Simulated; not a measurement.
# K2Br2F8, PBE: a self-consistent calculation at fixed positions

Program: an electronic-structure code (development build), plane waves with its own PAW datasets. The cell is strained, with displaced atoms. It was generated, and needn't be a real material.

## Input

Lengths are in Å, energies in eV and positions fractional. Keys for the starting density, mixing and convergence are left out.

```yaml
crystal:
  lattice:
    - [-0.006803, 6.377072, 0.045377]
    - [6.127254, -0.006803, -0.119651]
    - [3.167813, 3.144333, -5.274771]
  atoms:
    - { symbol: K, position: [0.997906, 0.996887, 0.021293] }
    - { symbol: K, position: [0.48782, 0.504557, 0.017228] }
    - { symbol: Br, position: [0.752995, 0.262194, 0.498601] }
    - { symbol: Br, position: [0.264229, 0.757078, 0.502741] }
    - { symbol: F, position: [0.783448, 0.306825, 0.716155] }
    - { symbol: F, position: [0.294423, 0.477417, 0.713207] }
    - { symbol: F, position: [0.468682, 0.997244, 0.719545] }
    - { symbol: F, position: [0.969372, 0.80316, 0.711146] }
    - { symbol: F, position: [0.684802, 0.517671, 0.296088] }
    - { symbol: F, position: [0.17075, 0.661552, 0.31859] }
    - { symbol: F, position: [0.016424, 0.188389, 0.291311] }
    - { symbol: F, position: [0.520616, 0.024526, 0.288832] }
kpoints:
  mp_grid: { grid: [4, 4, 4], shift: [0.5, 0.0, 0.5] }
magnetization:
  spin_polarized: false
scf:
  occupations: { method: fermi_dirac }
  lower_state_search: "off"
hamiltonian:
  pseudopotentials: { kind: paw }
  xc: pbe
basis:
  ecutwfc: 420
```

## Result

- Free energy: -15095.5203 eV per cell, -1257.9600 eV per atom (its zero depends on the PAW datasets)
- Energy extrapolated to zero smearing: -15095.3628 eV per cell
- Valence electrons: 88
- k-points at the start of the run: 32
- Spin: not polarised

Electrons near each atom are the smooth valence density's integral over a sphere (radii in Å: K 1.40, Br 1.40, F 0.96). The spheres may overlap, only waves up to 11 Å⁻¹ are summed, and the values aren't ionic charges.

| Atom | Electrons |
|---|---|
| K 1 | 7.83 |
| K 2 | 7.83 |
| Br 3 | 7.52 |
| Br 4 | 7.41 |
| F 5 | 6.75 |
| F 6 | 6.77 |
| F 7 | 6.72 |
| F 8 | 6.69 |
| F 9 | 6.75 |
| F 10 | 6.69 |
| F 11 | 6.70 |
| F 12 | 6.75 |

Long-wave Fourier components of the smooth valence density, as its integral over the cell times exp(-iG·r), in electrons:

| h k l | d, Å | Re | Im |
|---|---|---|---|
| 1 0 0 | 5.482 | -0.11 | -0.06 |
| 1 0 1 | 5.410 | 0.06 | -0.85 |
| 0 1 1 | 5.380 | 0.96 | 0.21 |
| 0 0 1 | 5.234 | -9.13 | -1.09 |
| 0 1 0 | 5.196 | -1.16 | -0.96 |
| 1 -1 0 | 4.420 | -8.55 | -0.84 |
| 1 1 1 | 4.413 | -8.86 | -1.06 |
| 1 -1 -1 | 3.444 | 18.9 | 2.88 |
| 1 1 2 | 3.405 | 21.5 | -3.86 |
| 1 1 0 | 3.343 | 18.6 | 2.37 |
| 1 -1 1 | 3.314 | 22.3 | -0.92 |
| 2 0 1 | 3.188 | -4.26 | -3.10 |
| 0 1 2 | 3.085 | -1.14 | 0.71 |
| 1 0 -1 | 3.080 | -1.07 | 1.20 |

This state isn't known to be the ground state.
